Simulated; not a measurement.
# CsFe2Sb2, r2SCAN: a self-consistent calculation at fixed positions

Program: an electronic-structure code (development build), plane waves with its own PAW datasets. The cell is disordered. It was generated, and needn't be a real material.

## Input

Lengths are in Å, energies in eV and positions fractional. Keys for the starting density, mixing and convergence are left out.

```yaml
crystal:
  lattice:
    - [4.534175, -0.115425, 0.186384]
    - [0.304966, 6.23084, 0.662941]
    - [0.517827, 0.018327, 4.710334]
  atoms:
    - { symbol: Cs, position: [0.011373, 0.671345, 0.136718] }
    - { symbol: Fe, position: [0.941983, 0.307278, 0.706504] }
    - { symbol: Fe, position: [0.450525, 0.492556, 0.602057] }
    - { symbol: Sb, position: [0.283495, 0.982685, 0.552045] }
    - { symbol: Sb, position: [0.523488, 0.062503, 0.007982] }
kpoints:
  mp_grid: { grid: [4, 3, 4], shift: [0.5, 0.0, 0.5] }
magnetization:
  spin_polarized: false
scf:
  occupations: { method: methfessel_paxton, width: 0.0349 }
  lower_state_search: "off"
hamiltonian:
  pseudopotentials: { kind: paw }
  xc: r2scan
basis:
  ecutwfc: 500
```

## Result

- Free energy: -27647.7153 eV per cell, -5529.5431 eV per atom (its zero depends on the PAW datasets)
- Energy extrapolated to zero smearing: -27647.7153 eV per cell
- Valence electrons: 71
- k-points at the start of the run: 24
- Spin: not polarised

Electrons near each atom are the smooth valence density's integral over a sphere (radii in Å: Cs 1.40, Fe 1.40, Sb 1.40). The spheres may overlap, only waves up to 11 Å⁻¹ are summed, and the values aren't ionic charges.

| Atom | Electrons |
|---|---|
| Cs 1 | 6.77 |
| Fe 2 | 15.42 |
| Fe 3 | 15.21 |
| Sb 4 | 13.25 |
| Sb 5 | 13.26 |

Long-wave Fourier components of the smooth valence density, as its integral over the cell times exp(-iG·r), in electrons:

| h k l | d, Å | Re | Im |
|---|---|---|---|
| 0 1 0 | 6.232 | 1.86 | -12.1 |
| 0 0 1 | 4.656 | -10.5 | 20.5 |
| 1 0 0 | 4.488 | -8.67 | -9.22 |
| 0 1 1 | 3.947 | 24.5 | -6.43 |
| 1 1 0 | 3.660 | 0.40 | -9.32 |
| 1 -1 0 | 3.623 | -11.5 | -2.89 |
| 0 1 -1 | 3.546 | -3.91 | 8.54 |
| 1 0 1 | 3.500 | 1.93 | 13.3 |
| 1 1 1 | 3.179 | -2.47 | 23.2 |
| 0 2 0 | 3.116 | 16.5 | 1.81 |
| 1 0 -1 | 3.016 | -0.17 | 9.80 |
| 1 -1 1 | 2.938 | -22.7 | -0.42 |
| 1 -1 -1 | 2.787 | -4.18 | -0.30 |
| 0 2 1 | 2.734 | -18.8 | -9.57 |

This state isn't known to be the ground state.
